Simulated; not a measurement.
# B2O6Ba2Na2, a composed functional: a self-consistent calculation at fixed positions

Program: an electronic-structure code (development build), plane waves with its own PAW datasets. The cell matches entry 1537543 of the Crystallography Open Database, at 1.045 times its volume per atom.

## Input

Lengths are in Å, energies in eV and positions fractional. Keys for the starting density, mixing and convergence are left out.

```yaml
crystal:
  lattice:
    - [4.851793, 2.821966, 0.0]
    - [4.851793, -2.821966, 0.0]
    - [0.974672, 0.0, -6.188779]
  atoms:
    - { symbol: B, position: [0.8321, 0.8321, 0.7574] }
    - { symbol: B, position: [0.1679, 0.1679, 0.2426] }
    - { symbol: O, position: [0.7022, 0.7022, 0.6795] }
    - { symbol: O, position: [0.2978, 0.2978, 0.3205] }
    - { symbol: Ba, position: [0.16655, 0.16655, 0.75665] }
    - { symbol: Ba, position: [0.83345, 0.83345, 0.24335] }
    - { symbol: O, position: [0.6854, 0.1102, 0.7904] }
    - { symbol: O, position: [0.8898, 0.3146, 0.2096] }
    - { symbol: O, position: [0.3146, 0.8898, 0.2096] }
    - { symbol: O, position: [0.1102, 0.6854, 0.7904] }
    - { symbol: Na, position: [0.5, 0.5, 0.0] }
    - { symbol: Na, position: [0.5, 0.5, 0.5] }
kpoints:
  mp_grid: { grid: [4, 4, 3], shift: [0.0, 0.0, 0.0] }
magnetization:
  spin_polarized: false
scf:
  occupations: { method: fermi_dirac }
  lower_state_search: "off"
hamiltonian:
  pseudopotentials: { kind: paw }
  xc: { exchange: { b88: 0.44, rpw86: 0.56 }, correlation: pbe }
basis:
  ecutwfc: 420
```

## Result

- Free energy: -18725.2086 eV per cell, -1560.4340 eV per atom (its zero depends on the PAW datasets)
- Energy extrapolated to zero smearing: -18725.2086 eV per cell
- Valence electrons: 80
- k-points at the start of the run: 17
- Spin: not polarised

Electrons near each atom are the smooth valence density's integral over a sphere (radii in Å: B 1.15, O 0.95, Ba 1.40, Na 1.40). The spheres may overlap, only waves up to 11 Å⁻¹ are summed, and the values aren't ionic charges.

| Atom | Electrons |
|---|---|
| B 1 | 5.15 |
| B 2 | 5.15 |
| O 3 | 5.80 |
| O 4 | 5.80 |
| Ba 5 | 7.37 |
| Ba 6 | 7.37 |
| O 7 | 5.83 |
| O 8 | 5.83 |
| O 9 | 5.83 |
| O 10 | 5.83 |
| Na 11 | 8.38 |
| Na 12 | 8.34 |

Long-wave Fourier components of the smooth valence density, as the integral over the cell of the density times exp(-iG·r), in electrons:

| h k l | d, Å | Re | Im |
|---|---|---|---|
| 0 0 1 | 6.189 | 1.71 | 0.00 |
| 0 1 0 | 4.864 | -6.41 | 0.00 |
| 1 0 0 | 4.864 | -6.41 | 0.00 |
| 1 1 0 | 4.793 | 4.34 | 0.00 |
| 1 1 1 | 4.112 | -2.85 | 0.00 |
| 0 1 1 | 3.980 | -3.15 | 0.00 |
| 1 0 1 | 3.980 | -3.15 | 0.00 |
| 0 1 -1 | 3.685 | 8.61 | 0.00 |
| 1 0 -1 | 3.685 | 8.61 | 0.00 |
| 1 1 -1 | 3.533 | 13.1 | 0.00 |
| 0 0 2 | 3.094 | -18.6 | 0.00 |
| 1 -1 0 | 2.822 | 14.2 | 0.00 |
| 1 1 2 | 2.806 | 5.54 | 0.00 |
| 1 2 0 | 2.780 | -15.4 | 0.00 |

This state isn't known to be the ground state.
